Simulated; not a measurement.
# P4Mn8, PBE: a self-consistent calculation at fixed positions

Program: an electronic-structure code (development build), plane waves with its own PAW datasets. The cell is a known structure type with other elements put in, at an estimated volume. It was generated, and needn't be a real material.

## Input

Lengths are in Å, energies in eV and positions fractional. Keys for the starting density, mixing and convergence are left out.

```yaml
crystal:
  lattice:
    - [9.904551, 0.0, 0.0]
    - [0.0, 5.46526, 0.0]
    - [0.0, 0.0, 2.89935]
  atoms:
    - { symbol: P, position: [0.11, 0.395, 0.25] }
    - { symbol: P, position: [0.89, 0.605, 0.75] }
    - { symbol: P, position: [0.61, 0.105, 0.75] }
    - { symbol: P, position: [0.39, 0.895, 0.25] }
    - { symbol: Mn, position: [0.0655, 0.8295, 0.25] }
    - { symbol: Mn, position: [0.9345, 0.1705, 0.75] }
    - { symbol: Mn, position: [0.5655, 0.6705, 0.75] }
    - { symbol: Mn, position: [0.4345, 0.3295, 0.25] }
    - { symbol: Mn, position: [0.715, 0.352, 0.25] }
    - { symbol: Mn, position: [0.285, 0.648, 0.75] }
    - { symbol: Mn, position: [0.215, 0.148, 0.75] }
    - { symbol: Mn, position: [0.785, 0.852, 0.25] }
kpoints:
  mp_grid: { grid: [2, 4, 6], shift: [0.0, 0.0, 0.5] }
magnetization:
  spin_polarized: false
scf:
  occupations: { method: fermi_dirac }
  lower_state_search: "off"
hamiltonian:
  pseudopotentials: { kind: paw }
  xc: pbe
basis:
  ecutwfc: 420
```

## Result

- Free energy: -34215.0557 eV per cell, -2851.2546 eV per atom (its zero depends on the PAW datasets)
- Energy extrapolated to zero smearing: -34214.8537 eV per cell
- Valence electrons: 140
- k-points at the start of the run: 18
- Spin: not polarised

Electrons near each atom are the smooth valence density's integral over a sphere (radii in Å: P 1.39, Mn 1.40). The spheres may overlap, only waves up to 11 Å⁻¹ are summed, and the values aren't ionic charges.

| Atom | Electrons |
|---|---|
| P 1 | 4.92 |
| P 2 | 4.92 |
| P 3 | 4.92 |
| P 4 | 4.92 |
| Mn 5 | 14.55 |
| Mn 6 | 14.55 |
| Mn 7 | 14.55 |
| Mn 8 | 14.55 |
| Mn 9 | 14.85 |
| Mn 10 | 14.85 |
| Mn 11 | 14.85 |
| Mn 12 | 14.85 |

Long-wave Fourier components of the smooth valence density, as the integral over the cell of the density times exp(-iG·r), in electrons:

| h k l | d, Å | Re | Im |
|---|---|---|---|
| 2 0 0 | 4.952 | -9.11 | 0.00 |
| 1 1 0 | 4.785 | 21.1 | 0.00 |
| 1 -1 0 | 4.785 | 21.1 | 0.00 |
| 2 1 0 | 3.670 | 7.95 | 0.00 |
| 2 -1 0 | 3.670 | -7.95 | 0.00 |
| 3 1 0 | 2.826 | -6.07 | 0.00 |
| 3 -1 0 | 2.826 | -6.07 | 0.00 |
| 1 0 1 | 2.783 | 19.2 | 0.00 |
| 1 0 -1 | 2.783 | -19.2 | 0.00 |
| 0 2 0 | 2.733 | -31.2 | 0.00 |
| 1 2 0 | 2.634 | -19.7 | 0.00 |
| 1 -2 0 | 2.634 | 19.7 | 0.00 |
| 1 1 1 | 2.480 | 33.6 | 0.00 |
| 1 1 -1 | 2.480 | -33.6 | 0.00 |

This state isn't known to be the ground state. Spin polarisation was switched off, and a magnetic state may lie much lower.
